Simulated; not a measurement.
# Ni5Y, PBE: a self-consistent calculation at fixed positions

Program: an electronic-structure code (development build), plane waves with its own PAW datasets. The cell is a known structure type with other elements put in, then strained and with its atoms displaced. It was generated, and needn't be a real material.

## Input

Lengths are in Å, energies in eV and positions fractional. Keys for the starting density, mixing and convergence are left out.

```yaml
crystal:
  lattice:
    - [2.428378, 4.0412, 0.101437]
    - [-2.189905, 3.903518, -0.004761]
    - [0.085479, 0.044926, 3.821897]
  atoms:
    - { symbol: Ni, position: [0.536552, 0.504961, 0.542423] }
    - { symbol: Ni, position: [0.515628, 0.98809, 0.510313] }
    - { symbol: Ni, position: [0.984678, 0.542883, 0.501471] }
    - { symbol: "Y", position: [0.003365, 0.025887, 0.986904] }
    - { symbol: Ni, position: [0.327189, 0.319863, 0.006835] }
    - { symbol: Ni, position: [0.659638, 0.63843, 0.978339] }
kpoints:
  mp_grid: { grid: [5, 5, 5], shift: [0.5, 0.0, 0.5] }
magnetization:
  spin_polarized: true
  magnetic_field: 123.5
scf:
  occupations: { method: fermi_dirac, width: 0.1216 }
hamiltonian:
  pseudopotentials: { kind: paw }
  xc: pbe
basis:
  ecutwfc: 420
```

## Result

- Free energy: -33046.6163 eV per cell, -5507.7694 eV per atom (its zero depends on the PAW datasets)
- Energy extrapolated to zero smearing: -33046.4671 eV per cell
- Valence electrons: 101
- k-points at the start of the run: 63
- Spin: collinear
- Total spin moment of the cell: about 0.3 μB

Electrons near each atom are the smooth valence density's integral over a sphere (radii in Å: Ni 1.38, Y 1.40). The spheres may overlap, only waves up to 11 Å⁻¹ are summed, and the values aren't ionic charges. The spin moments are the program's own, from other spheres that don't overlap.

| Atom | Electrons | Spin moment, μB |
|---|---|---|
| Ni 1 | 18.76 | 0.06 |
| Ni 2 | 18.52 | 0.07 |
| Ni 3 | 18.41 | 0.06 |
| Y 4 | 9.25 | 0.00 |
| Ni 5 | 18.21 | 0.05 |
| Ni 6 | 18.73 | 0.04 |

Long-wave Fourier components of the smooth valence density, as its integral over the cell times exp(-iG·r), in electrons:

| h k l | d, Å | Re | Im |
|---|---|---|---|
| 1 0 0 | 4.091 | -23.2 | 5.69 |
| 1 1 0 | 3.966 | -22.4 | -4.61 |
| 0 1 0 | 3.887 | -24.0 | 2.37 |
| 0 0 1 | 3.818 | -7.79 | 7.04 |
| 1 0 1 | 2.865 | 1.25 | -10.7 |
| 1 1 1 | 2.781 | 9.83 | 0.44 |
| 0 1 -1 | 2.761 | 4.99 | -4.32 |
| 1 0 -1 | 2.724 | 6.74 | -1.75 |
| 1 1 -1 | 2.721 | 3.54 | -4.61 |
| 0 1 1 | 2.688 | 0.86 | -10.6 |
| 2 1 0 | 2.354 | 16.3 | 9.31 |
| 1 -1 0 | 2.304 | 15.8 | -6.04 |
| 1 2 0 | 2.237 | 12.9 | 3.48 |
| 2 0 0 | 2.046 | 22.8 | -5.73 |

This state isn't known to be the ground state.
